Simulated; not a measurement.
# Te2Lu2Mg2, LDA: a self-consistent calculation at fixed positions

Program: an electronic-structure code (development build), plane waves with its own PAW datasets. The cell is a known structure type with other elements put in, at an estimated volume. It was generated, and needn't be a real material.

## Input

Lengths are in Å, energies in eV and positions fractional. Keys for the starting density, mixing and convergence are left out.

```yaml
crystal:
  lattice:
    - [4.775049, 0.0, 0.0]
    - [-2.387524, 4.135316, 0.0]
    - [0.0, 0.0, 7.450518]
  atoms:
    - { symbol: Te, position: [0.3333, 0.6667, 0.279] }
    - { symbol: Te, position: [0.6666, 0.3333, 0.779] }
    - { symbol: Lu, position: [0.0, 0.0, 0.0] }
    - { symbol: Lu, position: [0.0, 0.0, 0.5] }
    - { symbol: Mg, position: [0.3333, 0.6667, 0.685] }
    - { symbol: Mg, position: [0.6666, 0.3333, 0.185] }
kpoints:
  mp_grid: { grid: [4, 4, 3], shift: [0.0, 0.0, 0.0] }
magnetization:
  spin_polarized: false
scf:
  occupations: { method: fermi_dirac }
  lower_state_search: "off"
hamiltonian:
  pseudopotentials: { kind: paw }
  xc: lda
basis:
  ecutwfc: 420
```

## Result

- Free energy: -46444.7056 eV per cell, -7740.7843 eV per atom (its zero depends on the PAW datasets)
- Energy extrapolated to zero smearing: -46444.6111 eV per cell
- Valence electrons: 102
- k-points at the start of the run: 17
- Spin: not polarised

Electrons near each atom are the smooth valence density's integral over a sphere (radii in Å: Te 1.40, Lu 1.40, Mg 1.40). The spheres may overlap, only waves up to 11 Å⁻¹ are summed, and the values aren't ionic charges.

| Atom | Electrons |
|---|---|
| Te 1 | 14.18 |
| Te 2 | 14.18 |
| Lu 3 | 22.89 |
| Lu 4 | 22.89 |
| Mg 5 | 9.11 |
| Mg 6 | 9.11 |

Long-wave Fourier components of the smooth valence density, as its integral over the cell times exp(-iG·r), in electrons:

| h k l | d, Å | Re | Im |
|---|---|---|---|
| 0 1 0 | 4.135 | 20.2 | 0.00 |
| 1 0 0 | 4.135 | 20.2 | -0.01 |
| 1 -1 0 | 4.135 | 20.2 | -0.01 |
| 0 0 2 | 3.725 | 7.03 | -3.48 |
| 0 1 1 | 3.616 | 6.28 | -8.68 |
| 0 1 -1 | 3.616 | -6.28 | -8.68 |
| 1 0 1 | 3.616 | -6.28 | 8.67 |
| 1 0 -1 | 3.616 | 6.27 | 8.68 |
| 1 -1 1 | 3.616 | 6.28 | -8.67 |
| 1 -1 -1 | 3.616 | -6.27 | -8.68 |
| 0 1 2 | 2.768 | 45.3 | 1.88 |
| 0 1 -2 | 2.768 | 45.3 | -1.88 |
| 1 0 2 | 2.768 | 45.4 | 1.89 |
| 1 0 -2 | 2.768 | 45.4 | -1.88 |

This state isn't known to be the ground state.
